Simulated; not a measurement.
# HfNa, a composed functional: a self-consistent calculation at fixed positions

Program: an electronic-structure code (development build), plane waves with its own PAW datasets. The cell is a known structure type with other elements put in, at an estimated volume. It was generated, and needn't be a real material.

## Input

Lengths are in Å, energies in eV and positions fractional. Keys for the starting density, mixing and convergence are left out.

```yaml
crystal:
  lattice:
    - [0.0, 2.812906, 2.812906]
    - [2.812906, 0.0, 2.812906]
    - [2.812906, 2.812906, 0.0]
  atoms:
    - { symbol: Hf, position: [0.0, 0.0, 0.0] }
    - { symbol: Na, position: [0.5, 0.5, 0.5] }
kpoints:
  mp_grid: { grid: [6, 6, 6], shift: [0.0, 0.0, 0.0] }
magnetization:
  spin_polarized: false
scf:
  occupations: { method: fermi_dirac }
  lower_state_search: "off"
hamiltonian:
  pseudopotentials: { kind: paw }
  xc:
    exchange: { pbe: { weight: 1.0, kappa: 1.195, mu: 0.2569 } }
    correlation: pbesol
basis:
  ecutwfc: 420
```

## Result

- Free energy: -17289.0059 eV per cell, -8644.5030 eV per atom (its zero depends on the PAW datasets)
- Energy extrapolated to zero smearing: -17288.9722 eV per cell
- Valence electrons: 35
- k-points at the start of the run: 16
- Spin: not polarised

Electrons near each atom are the smooth valence density's integral over a sphere (radii in Å: Hf 1.40, Na 1.40). The spheres may overlap, only waves up to 11 Å⁻¹ are summed, and the values aren't ionic charges.

| Atom | Electrons |
|---|---|
| Hf 1 | 23.74 |
| Na 2 | 8.75 |

Long-wave Fourier components of the smooth valence density, as its integral over the cell times exp(-iG·r), in electrons:

| h k l | d, Å | Re | Im |
|---|---|---|---|
| 0 1 0 | 3.248 | 11.3 | 0.00 |
| 1 0 0 | 3.248 | 11.3 | 0.00 |
| 0 0 1 | 3.248 | 11.3 | 0.00 |
| 1 1 1 | 3.248 | 11.3 | 0.00 |
| 0 1 1 | 2.813 | 22.8 | 0.00 |
| 1 0 1 | 2.813 | 22.8 | 0.00 |
| 1 1 0 | 2.813 | 22.8 | 0.00 |
| 1 -1 0 | 1.989 | 17.5 | 0.00 |
| 0 1 -1 | 1.989 | 17.5 | 0.00 |
| 1 0 -1 | 1.989 | 17.5 | 0.00 |
| 1 2 1 | 1.989 | 17.5 | 0.00 |
| 2 1 1 | 1.989 | 17.5 | 0.00 |
| 1 1 2 | 1.989 | 17.5 | 0.00 |
| 1 -1 1 | 1.696 | 5.15 | 0.00 |

This state isn't known to be the ground state.
